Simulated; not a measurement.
# CuCoC4N4, PBE: a self-consistent calculation at fixed positions

Program: an electronic-structure code (development build), plane waves with its own PAW datasets. The cell is a crystal's, with a point defect. It was generated, and needn't be a real material.

## Input

Lengths are in Å, energies in eV and positions fractional. Keys for the starting density, mixing and convergence are left out.

```yaml
crystal:
  lattice:
    - [5.92432, -0.206043, 0.044505]
    - [-0.206043, 5.737483, -0.03776]
    - [0.044505, -0.03776, 5.359016]
  atoms:
    - { symbol: Cu, position: [0.502992, 0.515915, 0.49275] }
    - { symbol: Co, position: [0.994987, 0.996175, 0.016505] }
    - { symbol: C, position: [0.82417, 0.156345, 0.15307] }
    - { symbol: C, position: [0.166909, 0.179975, 0.839987] }
    - { symbol: C, position: [0.167957, 0.827364, 0.166173] }
    - { symbol: C, position: [0.83947, 0.828491, 0.824688] }
    - { symbol: "N", position: [0.71391, 0.286877, 0.29126] }
    - { symbol: "N", position: [0.29034, 0.288756, 0.714417] }
    - { symbol: "N", position: [0.293814, 0.71344, 0.288927] }
    - { symbol: "N", position: [0.702327, 0.707823, 0.702877] }
kpoints:
  mp_grid: { grid: [3, 3, 4], shift: [0.5, 0.5, 0.0] }
magnetization:
  spin_polarized: false
scf:
  occupations: { method: fermi_dirac }
  lower_state_search: "off"
hamiltonian:
  pseudopotentials: { kind: paw }
  xc: pbe
total_charge: -1
basis:
  ecutwfc: 420
```

## Result

- Free energy: -14281.5099 eV per cell, -1428.1510 eV per atom (its zero depends on the PAW datasets)
- Energy extrapolated to zero smearing: -14281.4000 eV per cell
- Valence electrons: 73
- k-points at the start of the run: 19
- Spin: not polarised

Electrons near each atom are the smooth valence density's integral over a sphere (radii in Å: Cu 1.40, Co 1.39, C 1.06, N 1.02). The spheres may overlap, only waves up to 11 Å⁻¹ are summed, and the values aren't ionic charges.

| Atom | Electrons |
|---|---|
| Cu 1 | 18.63 |
| Co 2 | 19.33 |
| C 3 | 4.78 |
| C 4 | 4.94 |
| C 5 | 4.66 |
| C 6 | 4.73 |
| N 7 | 5.11 |
| N 8 | 5.39 |
| N 9 | 5.17 |
| N 10 | 5.24 |

Long-wave Fourier components of the smooth valence density, as its integral over the cell times exp(-iG·r), in electrons:

| h k l | d, Å | Re | Im |
|---|---|---|---|
| 1 0 0 | 5.913 | 0.08 | 0.85 |
| 0 1 0 | 5.726 | 0.33 | 2.15 |
| 0 0 1 | 5.358 | 0.35 | -2.17 |
| 1 -1 0 | 4.266 | 34.5 | 1.83 |
| 1 0 1 | 4.001 | 34.3 | -0.83 |
| 1 1 0 | 3.976 | 33.8 | -0.99 |
| 1 0 -1 | 3.941 | 33.9 | 0.41 |
| 0 1 -1 | 3.938 | 33.3 | -0.69 |
| 0 1 1 | 3.888 | 34.0 | -2.89 |
| 1 -1 1 | 3.371 | -0.99 | 16.9 |
| 1 -1 -1 | 3.305 | -1.11 | -18.5 |
| 1 1 1 | 3.195 | -0.61 | -18.1 |
| 1 1 -1 | 3.191 | -0.80 | 23.7 |
| 2 0 0 | 2.956 | 10.9 | 0.24 |

This state isn't known to be the ground state.
